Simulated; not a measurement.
# Cs2Sb2O4, BLYP: a self-consistent calculation at fixed positions

Program: an electronic-structure code (development build), plane waves with its own PAW datasets. The cell is strained, with displaced atoms. It was generated, and needn't be a real material.

## Input

Lengths are in Å, energies in eV and positions fractional. Keys for the starting density, mixing and convergence are left out.

```yaml
crystal:
  lattice:
    - [4.109355, 4.995567, -0.048323]
    - [4.083264, -4.973935, 0.084226]
    - [2.9586, 0.072079, -4.736463]
  atoms:
    - { symbol: Cs, position: [0.642323, 0.34691, 0.758092] }
    - { symbol: Cs, position: [0.347801, 0.64489, 0.26112] }
    - { symbol: Sb, position: [0.083627, 0.924743, 0.743213] }
    - { symbol: Sb, position: [0.920047, 0.081802, 0.253157] }
    - { symbol: O, position: [0.786534, 0.882967, 0.695635] }
    - { symbol: O, position: [0.121926, 0.209621, 0.802131] }
    - { symbol: O, position: [0.218348, 0.123772, 0.295546] }
    - { symbol: O, position: [0.872721, 0.777735, 0.203333] }
kpoints:
  mp_grid: { grid: [3, 3, 4], shift: [0.0, 0.0, 0.0] }
magnetization:
  spin_polarized: false
scf:
  occupations: { method: fermi_dirac }
  lower_state_search: "off"
hamiltonian:
  pseudopotentials: { kind: paw }
  xc: blyp
basis:
  ecutwfc: 420
```

## Result

- Free energy: -26660.6939 eV per cell, -3332.5867 eV per atom (its zero depends on the PAW datasets)
- Energy extrapolated to zero smearing: -26660.6939 eV per cell
- Valence electrons: 72
- k-points at the start of the run: 19
- Spin: not polarised

Electrons near each atom are the smooth valence density's integral over a sphere (radii in Å: Cs 1.40, Sb 1.40, O 0.95). The spheres may overlap, only waves up to 11 Å⁻¹ are summed, and the values aren't ionic charges.

| Atom | Electrons |
|---|---|
| Cs 1 | 6.70 |
| Cs 2 | 6.70 |
| Sb 3 | 13.41 |
| Sb 4 | 13.34 |
| O 5 | 5.69 |
| O 6 | 5.72 |
| O 7 | 5.70 |
| O 8 | 5.66 |

Long-wave Fourier components of the smooth valence density, as the integral over the cell of the density times exp(-iG·r), in electrons:

| h k l | d, Å | Re | Im |
|---|---|---|---|
| 0 1 0 | 5.737 | 25.0 | -0.70 |
| 1 0 0 | 5.684 | 24.4 | -0.37 |
| 1 -1 0 | 4.983 | 27.6 | -0.08 |
| 1 0 1 | 4.859 | 0.77 | 0.12 |
| 0 1 1 | 4.763 | -1.35 | -0.02 |
| 0 0 1 | 4.748 | -0.87 | -0.17 |
| 1 1 1 | 3.979 | -0.62 | 0.34 |
| 1 -1 1 | 3.485 | 13.3 | -0.24 |
| 1 1 0 | 3.484 | 16.9 | -0.31 |
| 1 -1 -1 | 3.392 | -13.4 | -0.52 |
| 2 0 1 | 3.127 | 29.6 | -0.02 |
| 0 2 1 | 3.092 | -29.5 | 0.70 |
| 0 1 -1 | 3.080 | -0.83 | -1.37 |
| 1 0 -1 | 3.039 | -0.77 | 0.19 |

This state isn't known to be the ground state.
